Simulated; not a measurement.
# Li2Br4S2, a composed functional: a self-consistent calculation at fixed positions

Program: an electronic-structure code (development build), plane waves with its own PAW datasets. The cell is a known structure type with other elements put in, then strained and with its atoms displaced. It was generated, and needn't be a real material.

## Input

Lengths are in Å, energies in eV and positions fractional. Keys for the starting density, mixing and convergence are left out.

```yaml
crystal:
  lattice:
    - [-0.072785, 4.093289, 0.090231]
    - [7.360031, -2.172734, -0.081287]
    - [0.036622, -0.158256, -7.230422]
  atoms:
    - { symbol: Li, position: [0.102891, 0.210674, 0.262618] }
    - { symbol: Li, position: [0.881805, 0.794756, 0.756796] }
    - { symbol: Br, position: [0.015423, 0.006638, 0.996404] }
    - { symbol: Br, position: [0.019109, 0.001567, 0.512116] }
    - { symbol: Br, position: [0.299129, 0.599596, 0.748248] }
    - { symbol: Br, position: [0.718469, 0.398768, 0.243117] }
    - { symbol: S, position: [0.636966, 0.256566, 0.741614] }
    - { symbol: S, position: [0.375885, 0.751704, 0.251746] }
kpoints:
  mp_grid: { grid: [3, 2, 2], shift: [0, 0, 0] }
magnetization:
  spin_polarized: false
scf:
  occupations: { method: fermi_dirac, width: 0.064 }
hamiltonian:
  pseudopotentials: { kind: paw }
  xc: { preset: r2scan0, exx: 0.294 }
basis:
  ecutwfc: 500
```

## Result

The hybrid ran on the mesh above. Its free energy and density were then corrected to a 5×3×3 mesh, by adding the change that an r2SCAN run showed between the two meshes.

- Free energy: -13388.0836 eV per cell, -1673.5104 eV per atom (its zero depends on the PAW datasets)
- Valence electrons: 46
- k-points at the start of the run: 8
- Spin: not polarised

Electrons near each atom are the smooth valence density's integral over a sphere (radii in Å: Li 1.40, Br 1.40, S 1.32). The spheres may overlap, only waves up to 11 Å⁻¹ are summed, and the values aren't ionic charges.

| Atom | Electrons |
|---|---|
| Li 1 | 2.91 |
| Li 2 | 3.01 |
| Br 3 | 5.93 |
| Br 4 | 5.99 |
| Br 5 | 6.00 |
| Br 6 | 6.01 |
| S 7 | 4.61 |
| S 8 | 4.63 |

Long-wave Fourier components of the smooth valence density, as its integral over the cell times exp(-iG·r), in electrons:

| h k l | d, Å | Re | Im |
|---|---|---|---|
| 0 1 0 | 7.320 | 3.37 | -0.39 |
| 0 0 1 | 7.225 | -0.23 | 0.56 |
| 0 1 1 | 5.165 | -2.12 | 0.50 |
| 0 1 -1 | 5.120 | 1.69 | -0.20 |
| 1 -1 0 | 3.974 | 3.45 | -0.15 |
| 1 0 0 | 3.903 | 4.39 | -0.48 |
| 0 2 0 | 3.660 | -0.07 | 0.11 |
| 0 0 2 | 3.612 | -10.1 | -0.63 |
| 1 -1 -1 | 3.550 | 0.44 | -1.01 |
| 1 0 -1 | 3.492 | -0.10 | 0.13 |
| 1 -1 1 | 3.418 | -0.10 | 0.83 |
| 1 0 1 | 3.379 | -0.07 | 0.33 |
| 0 2 1 | 3.277 | 4.50 | 0.32 |
| 0 2 -1 | 3.253 | -3.97 | -0.42 |

This state isn't known to be the ground state.
